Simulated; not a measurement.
# S8Mn2Yb4, PBE: a self-consistent calculation at fixed positions

Program: an electronic-structure code (development build), plane waves with its own PAW datasets. The cell is strained, with displaced atoms. It was generated, and needn't be a real material.

## Input

Lengths are in Å, energies in eV and positions fractional. Keys for the starting density, mixing and convergence are left out.

```yaml
crystal:
  lattice:
    - [0.046044, 5.505495, 5.676598]
    - [5.436308, 0.048548, 5.674094]
    - [5.324366, 5.39105, 0.16049]
  atoms:
    - { symbol: S, position: [0.372563, 0.372662, 0.3499] }
    - { symbol: S, position: [0.358834, 0.879876, 0.881391] }
    - { symbol: S, position: [0.360812, 0.386828, 0.864636] }
    - { symbol: S, position: [0.870975, 0.380178, 0.852099] }
    - { symbol: S, position: [0.885645, 0.377387, 0.36561] }
    - { symbol: S, position: [0.864219, 0.886082, 0.870234] }
    - { symbol: S, position: [0.361143, 0.876523, 0.405915] }
    - { symbol: S, position: [0.872282, 0.854508, 0.392383] }
    - { symbol: Mn, position: [0.020824, 0.008462, 0.019579] }
    - { symbol: Mn, position: [0.249592, 0.27894, 0.217109] }
    - { symbol: Yb, position: [0.646972, 0.633053, 0.605443] }
    - { symbol: Yb, position: [0.10102, 0.621219, 0.644298] }
    - { symbol: Yb, position: [0.626608, 0.633493, 0.11787] }
    - { symbol: Yb, position: [0.622661, 0.125629, 0.620009] }
kpoints:
  mp_grid: { grid: [3, 3, 3], shift: [0.0, 0.5, 0.5] }
magnetization:
  spin_polarized: false
scf:
  occupations: { method: fermi_dirac }
  lower_state_search: "off"
hamiltonian:
  pseudopotentials: { kind: paw }
  xc: pbe
basis:
  ecutwfc: 420
```

## Result

- Free energy: -70209.0034 eV per cell, -5014.9288 eV per atom (its zero depends on the PAW datasets)
- Energy extrapolated to zero smearing: -70208.5402 eV per cell
- Valence electrons: 174
- k-points at the start of the run: 14
- Spin: not polarised

Electrons near each atom are the smooth valence density's integral over a sphere (radii in Å: S 1.32, Mn 1.40, Yb 1.40). The spheres may overlap, only waves up to 11 Å⁻¹ are summed, and the values aren't ionic charges.

| Atom | Electrons |
|---|---|
| S 1 | 5.34 |
| S 2 | 5.44 |
| S 3 | 5.47 |
| S 4 | 5.43 |
| S 5 | 5.38 |
| S 6 | 5.34 |
| S 7 | 5.28 |
| S 8 | 5.50 |
| Mn 9 | 14.34 |
| Mn 10 | 14.49 |
| Yb 11 | 22.16 |
| Yb 12 | 22.11 |
| Yb 13 | 22.02 |
| Yb 14 | 22.04 |

Long-wave Fourier components of the smooth valence density, as its integral over the cell times exp(-iG·r), in electrons:

| h k l | d, Å | Re | Im |
|---|---|---|---|
| 1 1 1 | 6.394 | -14.3 | -21.5 |
| 1 0 0 | 6.326 | -11.7 | 18.6 |
| 0 1 0 | 6.324 | -18.5 | 18.0 |
| 0 0 1 | 6.152 | -14.7 | 16.5 |
| 1 1 0 | 5.591 | -9.81 | 0.03 |
| 1 0 1 | 5.422 | -1.91 | -5.97 |
| 0 1 1 | 5.355 | -2.02 | -2.44 |
| 2 1 1 | 3.952 | 23.1 | -4.15 |
| 1 2 1 | 3.925 | 22.6 | -4.48 |
| 0 1 -1 | 3.836 | 22.1 | -3.22 |
| 1 -1 0 | 3.835 | 23.0 | -2.49 |
| 1 0 -1 | 3.812 | 22.9 | -12.0 |
| 1 1 2 | 3.786 | 21.6 | -5.35 |
| 2 2 1 | 3.401 | 33.7 | -39.2 |

This state isn't known to be the ground state.
